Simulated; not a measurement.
# GaRh, a composed functional: a self-consistent calculation at fixed positions

Program: an electronic-structure code (development build), plane waves with its own PAW datasets. The cell matches entry 1540930 of the Crystallography Open Database, at 1.005 times its volume per atom.

## Input

Lengths are in Å, energies in eV and positions fractional. Keys for the starting density, mixing and convergence are left out.

```yaml
crystal:
  lattice:
    - [3.007985, 0.0, 0.0]
    - [0.0, 3.007985, 0.0]
    - [0.0, 0.0, 3.007985]
  atoms:
    - { symbol: Ga, position: [0.0, 0.0, 0.0] }
    - { symbol: Rh, position: [0.5, 0.5, 0.5] }
kpoints:
  mp_grid: { grid: [4, 4, 4], shift: [0, 0, 0] }
magnetization:
  spin_polarized: false
scf:
  occupations: { method: fermi_dirac }
hamiltonian:
  pseudopotentials: { kind: paw }
  xc: { preset: r2scan0, exx: 0.184 }
basis:
  ecutwfc: 500
```

## Result

The hybrid ran on the mesh above. Its free energy and density were then corrected to a 6×6×6 mesh, by adding the change that an r2SCAN run showed between the two meshes.

- Free energy: -10205.1909 eV per cell, -5102.5955 eV per atom (its zero depends on the PAW datasets)
- Valence electrons: 30
- k-points at the start of the run: 10
- Spin: not polarised

Electrons near each atom are the smooth valence density's integral over a sphere (radii in Å: Ga 1.40, Rh 1.40). The spheres may overlap, only waves up to 11 Å⁻¹ are summed, and the values aren't ionic charges.

| Atom | Electrons |
|---|---|
| Ga 1 | 12.36 |
| Rh 2 | 16.60 |

Long-wave Fourier components of the smooth valence density, as its integral over the cell times exp(-iG·r), in electrons:

| h k l | d, Å | Re | Im |
|---|---|---|---|
| 0 0 1 | 3.008 | -1.71 | 0.00 |
| 0 1 0 | 3.008 | -1.71 | 0.00 |
| 1 0 0 | 3.008 | -1.71 | 0.00 |
| 0 1 1 | 2.127 | 14.6 | 0.00 |
| 0 1 -1 | 2.127 | 14.6 | 0.00 |
| 1 0 1 | 2.127 | 14.6 | 0.00 |
| 1 0 -1 | 2.127 | 14.6 | 0.00 |
| 1 1 0 | 2.127 | 14.6 | 0.00 |
| 1 -1 0 | 2.127 | 14.6 | 0.00 |
| 1 1 1 | 1.737 | 0.98 | 0.00 |
| 1 1 -1 | 1.737 | 0.98 | 0.00 |
| 1 -1 1 | 1.737 | 0.98 | 0.00 |
| 1 -1 -1 | 1.737 | 0.98 | 0.00 |
| 0 0 2 | 1.504 | 9.22 | 0.00 |

This state isn't known to be the ground state.
